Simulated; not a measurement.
# HgSe4Cd, r2SCAN: a self-consistent calculation at fixed positions

Program: an electronic-structure code (development build), plane waves with its own PAW datasets. The cell is a known structure type with other elements put in, at an estimated volume. It was generated, and needn't be a real material.

## Input

Lengths are in Å, energies in eV and positions fractional. Keys for the starting density, mixing and convergence are left out.

```yaml
crystal:
  lattice:
    - [0.0, 0.0, 4.588852]
    - [6.083143, -6.083143, 2.294426]
    - [6.083143, 6.083143, -2.294426]
  atoms:
    - { symbol: Hg, position: [0.0, 0.0, 0.0] }
    - { symbol: Se, position: [0.424, 0.014, 0.282] }
    - { symbol: Se, position: [0.562, 0.282, 0.986] }
    - { symbol: Se, position: [0.156, 0.986, 0.718] }
    - { symbol: Se, position: [0.858, 0.718, 0.014] }
    - { symbol: Cd, position: [0.75, 0.5, 0.5] }
kpoints:
  mp_grid: { grid: [4, 2, 2], shift: [0.0, 0.5, 0.5] }
magnetization:
  spin_polarized: false
scf:
  occupations: { method: fermi_dirac }
  lower_state_search: "off"
hamiltonian:
  pseudopotentials: { kind: paw }
  xc: r2scan
basis:
  ecutwfc: 500
```

## Result

- Free energy: -44000.3754 eV per cell, -7333.3959 eV per atom (its zero depends on the PAW datasets)
- Energy extrapolated to zero smearing: -44000.0775 eV per cell
- Valence electrons: 104
- k-points at the start of the run: 8
- Spin: not polarised

Electrons near each atom are the smooth valence density's integral over a sphere (radii in Å: Hg 1.40, Se 1.40, Cd 1.40). The spheres may overlap, only waves up to 11 Å⁻¹ are summed, and the values aren't ionic charges.

| Atom | Electrons |
|---|---|
| Hg 1 | 18.43 |
| Se 2 | 14.56 |
| Se 3 | 14.56 |
| Se 4 | 14.56 |
| Se 5 | 14.56 |
| Cd 6 | 18.50 |

Long-wave Fourier components of the smooth valence density, as its integral over the cell times exp(-iG·r), in electrons:

| h k l | d, Å | Re | Im |
|---|---|---|---|
| 0 0 1 | 8.603 | 24.0 | 0.00 |
| 0 1 0 | 8.603 | 24.0 | 0.00 |
| 0 1 1 | 6.083 | 23.9 | 0.00 |
| 0 1 -1 | 6.083 | 23.9 | 0.00 |
| 0 0 2 | 4.301 | 33.3 | 0.00 |
| 0 2 0 | 4.301 | 33.3 | 0.00 |
| 1 0 0 | 4.294 | 7.41 | 14.4 |
| 1 0 -1 | 4.294 | 7.41 | -14.4 |
| 1 1 0 | 4.294 | 7.41 | -14.4 |
| 1 1 -1 | 4.294 | 7.41 | 14.4 |
| 0 1 -2 | 3.847 | -33.3 | 0.00 |
| 0 2 -1 | 3.847 | -23.1 | 0.00 |
| 0 1 2 | 3.847 | -23.1 | 0.00 |
| 0 2 1 | 3.847 | -33.3 | 0.00 |

This state isn't known to be the ground state.
